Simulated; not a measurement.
# Zn3V, a composed functional: a self-consistent calculation at fixed positions

Program: an electronic-structure code (development build), plane waves with its own PAW datasets. The cell is a known structure type with other elements put in, at an estimated volume. It was generated, and needn't be a real material.

## Input

Lengths are in Å, energies in eV and positions fractional. Keys for the starting density, mixing and convergence are left out.

```yaml
crystal:
  lattice:
    - [3.896429, 0.0, 0.0]
    - [0.0, 3.896429, 0.0]
    - [0.0, 0.0, 3.896429]
  atoms:
    - { symbol: Zn, position: [0.0, 0.5, 0.5] }
    - { symbol: Zn, position: [0.5, 0.0, 0.5] }
    - { symbol: Zn, position: [0.5, 0.5, 0.0] }
    - { symbol: V, position: [0.0, 0.0, 0.0] }
kpoints:
  mp_grid: { grid: [3, 3, 3], shift: [0, 0, 0] }
magnetization:
  spin_polarized: false
scf:
  occupations: { method: fermi_dirac }
hamiltonian:
  pseudopotentials: { kind: paw }
  xc: { preset: r2scan0, exx: 0.289 }
basis:
  ecutwfc: 500
```

## Result

The hybrid ran on the mesh above. Its free energy and density were then corrected to a 5×5×5 mesh, by adding the change that an r2SCAN run showed between the two meshes.

- Free energy: -12886.1702 eV per cell, -3221.5425 eV per atom (its zero depends on the PAW datasets)
- Valence electrons: 49
- k-points at the start of the run: 4
- Spin: not polarised

Electrons near each atom are the smooth valence density's integral over a sphere (radii in Å: Zn 1.40, V 1.40). The spheres may overlap, only waves up to 11 Å⁻¹ are summed, and the values aren't ionic charges.

| Atom | Electrons |
|---|---|
| Zn 1 | 11.43 |
| Zn 2 | 11.43 |
| Zn 3 | 11.43 |
| V 4 | 11.92 |

Long-wave Fourier components of the smooth valence density, as its integral over the cell times exp(-iG·r), in electrons:

| h k l | d, Å | Re | Im |
|---|---|---|---|
| 0 0 1 | 3.896 | 0.23 | 0.00 |
| 0 1 0 | 3.896 | 0.23 | 0.00 |
| 1 0 0 | 3.896 | 0.23 | 0.00 |
| 0 1 1 | 2.755 | -0.43 | 0.00 |
| 0 1 -1 | 2.755 | -0.43 | 0.00 |
| 1 0 1 | 2.755 | -0.43 | 0.00 |
| 1 0 -1 | 2.755 | -0.43 | 0.00 |
| 1 1 0 | 2.755 | -0.43 | 0.00 |
| 1 -1 0 | 2.755 | -0.43 | 0.00 |
| 1 1 1 | 2.250 | 27.4 | 0.00 |
| 1 1 -1 | 2.250 | 27.4 | 0.00 |
| 1 -1 1 | 2.250 | 27.4 | 0.00 |
| 1 -1 -1 | 2.250 | 27.4 | 0.00 |
| 0 0 2 | 1.948 | 24.3 | 0.00 |

This state isn't known to be the ground state.
